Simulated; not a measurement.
# P2Cu2Th, a composed functional: a self-consistent calculation at fixed positions

Program: an electronic-structure code (development build), plane waves with its own PAW datasets. The cell is strained, with displaced atoms. It was generated, and needn't be a real material.

## Input

Lengths are in Å, energies in eV and positions fractional. Keys for the starting density, mixing and convergence are left out.

```yaml
crystal:
  lattice:
    - [2.007295, 3.47747, 0.000193]
    - [-2.007713, 3.477711, -0.001458]
    - [0.00265, -0.001173, 6.448238]
  atoms:
    - { symbol: P, position: [0.289085, 0.295712, 0.284541] }
    - { symbol: P, position: [0.704905, 0.66378, 0.750434] }
    - { symbol: Cu, position: [0.344298, 0.333029, 0.61358] }
    - { symbol: Cu, position: [0.680729, 0.674578, 0.356597] }
    - { symbol: Th, position: [0.007009, 0.014468, 0.012007] }
kpoints:
  mp_grid: { grid: [3, 3, 2], shift: [0, 0, 0] }
magnetization:
  spin_polarized: false
scf:
  occupations: { method: fermi_dirac }
hamiltonian:
  pseudopotentials: { kind: paw }
  xc:
    exchange: pbe
    correlation: pbe
    exx: { coeff: 0.356, omega: 0.161 }
basis:
  ecutwfc: 420
```

## Result

The hybrid ran on the mesh above. Its free energy and density were then corrected to a 5×5×3 mesh, by adding the change that a PBE run showed between the two meshes.

- Free energy: -28001.2795 eV per cell, -5600.2559 eV per atom (its zero depends on the PAW datasets)
- Valence electrons: 60
- k-points at the start of the run: 10
- Spin: not polarised

Electrons near each atom are the smooth valence density's integral over a sphere (radii in Å: P 1.39, Cu 1.40, Th 1.40). The spheres may overlap, only waves up to 11 Å⁻¹ are summed, and the values aren't ionic charges.

| Atom | Electrons |
|---|---|
| P 1 | 5.17 |
| P 2 | 4.80 |
| Cu 3 | 18.78 |
| Cu 4 | 18.86 |
| Th 5 | 8.52 |

Long-wave Fourier components of the smooth valence density, as its integral over the cell times exp(-iG·r), in electrons:

| h k l | d, Å | Re | Im |
|---|---|---|---|
| 0 0 1 | 6.448 | -16.3 | -2.89 |
| 1 1 0 | 3.478 | -15.3 | 0.43 |
| 0 1 0 | 3.477 | -11.8 | -0.39 |
| 1 0 0 | 3.477 | -11.5 | 0.94 |
| 0 0 2 | 3.224 | -1.07 | 0.00 |
| 0 1 -1 | 3.062 | -1.53 | 1.88 |
| 1 1 -1 | 3.061 | 30.2 | -6.51 |
| 1 0 1 | 3.061 | 28.8 | 0.33 |
| 1 1 1 | 3.060 | -0.91 | -0.67 |
| 1 0 -1 | 3.060 | -0.78 | 2.11 |
| 0 1 1 | 3.060 | 28.8 | 1.29 |
| 0 1 -2 | 2.365 | 25.2 | -4.55 |
| 1 0 2 | 2.365 | -19.1 | -2.93 |
| 1 1 -2 | 2.365 | -16.8 | 6.72 |

This state isn't known to be the ground state.
